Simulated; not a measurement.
# GaCe3, PBE with spin-orbit coupling: a self-consistent calculation at fixed positions

Program: an electronic-structure code (development build), plane waves with its own PAW datasets. The cell is strained, with displaced atoms. It was generated, and needn't be a real material.

## Input

Lengths are in Å, energies in eV and positions fractional. Keys for the starting density, mixing and convergence are left out.

```yaml
crystal:
  lattice:
    - [5.048254, 0.012167, 0.008296]
    - [0.012167, 5.072488, -0.005836]
    - [0.008296, -0.005836, 5.032659]
  atoms:
    - { symbol: Ga, position: [0.017007, 0.95219, 0.974075] }
    - { symbol: Ce, position: [0.046479, 0.504381, 0.543583], spin: 1, spin_axis: [0.00165, -0.00116, 1.0] }
    - { symbol: Ce, position: [0.444395, 0.035867, 0.513723], spin: 1, spin_axis: [0.00165, -0.00116, 1.0] }
    - { symbol: Ce, position: [0.536675, 0.496031, 0.928896], spin: 1, spin_axis: [0.00165, -0.00116, 1.0] }
kpoints:
  mp_grid: { grid: [4, 4, 4], shift: [0.5, 0.0, 0.0] }
magnetization:
  noncollinear: true
  spin_orbit: true
scf:
  occupations: { method: fermi_dirac }
hamiltonian:
  pseudopotentials: { kind: paw_fr }
  xc: pbe
basis:
  ecutwfc: 420
```

## Result

- Free energy: -23527.6177 eV per cell, -5881.9044 eV per atom (its zero depends on the PAW datasets)
- Energy extrapolated to zero smearing: -23527.3359 eV per cell
- Valence electrons: 49
- k-points at the start of the run: 64
- Spin: spinor wavefunctions
- Total spin moment of the cell: about (-2.2, 2.1, 0.4) μB

Electrons near each atom are the smooth valence density's integral over a sphere (radii in Å: Ga 1.40, Ce 1.40). The spheres may overlap, only waves up to 11 Å⁻¹ are summed, and the values aren't ionic charges. The spin moments are the program's own, under a smooth weight round each atom that overlaps its neighbours', so an atom can show some of a neighbour's spin and they needn't add up to the total.

| Atom | Electrons | Spin moment (x, y, z), μB |
|---|---|---|
| Ga 1 | 11.83 | 0.01, -0.01, 0.00 |
| Ce 2 | 9.46 | -0.54, 0.51, 0.08 |
| Ce 3 | 9.42 | -0.54, 0.52, 0.09 |
| Ce 4 | 9.42 | -0.54, 0.50, 0.09 |

Long-wave Fourier components of the smooth valence density, as its integral over the cell times exp(-iG·r), in electrons:

| h k l | d, Å | Re | Im |
|---|---|---|---|
| 0 1 0 | 5.072 | 2.25 | 1.49 |
| 1 0 0 | 5.048 | 3.29 | -4.60 |
| 0 0 1 | 5.033 | 2.35 | 8.46 |
| 1 1 0 | 3.587 | 4.11 | 1.88 |
| 0 1 -1 | 3.577 | 4.41 | 6.13 |
| 1 0 1 | 3.570 | 5.00 | 3.96 |
| 1 -1 0 | 3.570 | 4.30 | -7.07 |
| 0 1 1 | 3.568 | 3.75 | 1.80 |
| 1 0 -1 | 3.558 | 4.48 | 3.68 |
| 1 1 1 | 2.922 | 20.4 | 1.88 |
| 1 1 -1 | 2.920 | 20.9 | -1.68 |
| 1 -1 1 | 2.917 | 20.4 | -1.51 |
| 1 -1 -1 | 2.906 | 18.3 | -4.91 |
| 0 2 0 | 2.536 | 16.2 | 3.23 |

This state isn't known to be the ground state. An open f shell has many self-consistent states, and a run often ends in a higher one.
